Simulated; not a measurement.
# PrCo2B2, PBE: a self-consistent calculation at fixed positions

Program: an electronic-structure code (development build), plane waves with its own PAW datasets. The cell is a known structure type with other elements put in, then strained and with its atoms displaced. It was generated, and needn't be a real material.

## Input

Lengths are in Å, energies in eV and positions fractional. Keys for the starting density, mixing and convergence are left out.

```yaml
crystal:
  lattice:
    - [0.13069, 3.607297, 0.007414]
    - [3.637638, 0.13069, -0.003805]
    - [1.889159, 1.859263, -5.05499]
  atoms:
    - { symbol: Pr, position: [0.956534, 0.974295, 0.007189] }
    - { symbol: Co, position: [0.728442, 0.222907, 0.540763] }
    - { symbol: Co, position: [0.243737, 0.754416, 0.507838] }
    - { symbol: B, position: [0.315388, 0.417372, 0.252905] }
    - { symbol: B, position: [0.604574, 0.63847, 0.763977] }
kpoints:
  mp_grid: { grid: [5, 5, 4], shift: [0.0, 0.5, 0.0] }
magnetization:
  spin_polarized: false
scf:
  occupations: { method: fermi_dirac }
  lower_state_search: "off"
hamiltonian:
  pseudopotentials: { kind: paw }
  xc: pbe
basis:
  ecutwfc: 420
```

## Result

- Free energy: -17499.2847 eV per cell, -3499.8569 eV per atom (its zero depends on the PAW datasets)
- Energy extrapolated to zero smearing: -17499.0841 eV per cell
- Valence electrons: 53
- k-points at the start of the run: 51
- Spin: not polarised

Electrons near each atom are the smooth valence density's integral over a sphere (radii in Å: Pr 1.40, Co 1.39, B 1.15). The spheres may overlap, only waves up to 11 Å⁻¹ are summed, and the values aren't ionic charges.

| Atom | Electrons |
|---|---|
| Pr 1 | 10.52 |
| Co 2 | 16.97 |
| Co 3 | 16.92 |
| B 4 | 2.63 |
| B 5 | 2.74 |

Long-wave Fourier components of the smooth valence density, as its integral over the cell times exp(-iG·r), in electrons:

| h k l | d, Å | Re | Im |
|---|---|---|---|
| 0 0 1 | 5.057 | -20.3 | 4.17 |
| 0 1 1 | 3.420 | 4.59 | 1.30 |
| 0 1 0 | 3.415 | 6.71 | 1.75 |
| 1 0 0 | 3.396 | 3.11 | 1.17 |
| 1 0 1 | 3.387 | 2.30 | 1.05 |
| 1 1 1 | 2.654 | -17.1 | 1.64 |
| 0 0 2 | 2.528 | 23.3 | -6.87 |
| 0 1 2 | 2.473 | 2.88 | 0.47 |
| 1 -1 0 | 2.469 | -16.8 | 0.88 |
| 0 1 -1 | 2.468 | 0.56 | -0.33 |
| 1 0 -1 | 2.466 | 8.40 | 2.48 |
| 1 0 2 | 2.456 | 8.30 | 0.09 |
| 1 1 0 | 2.351 | 24.4 | 4.89 |
| 1 1 2 | 2.349 | 24.9 | -1.96 |

This state isn't known to be the ground state.
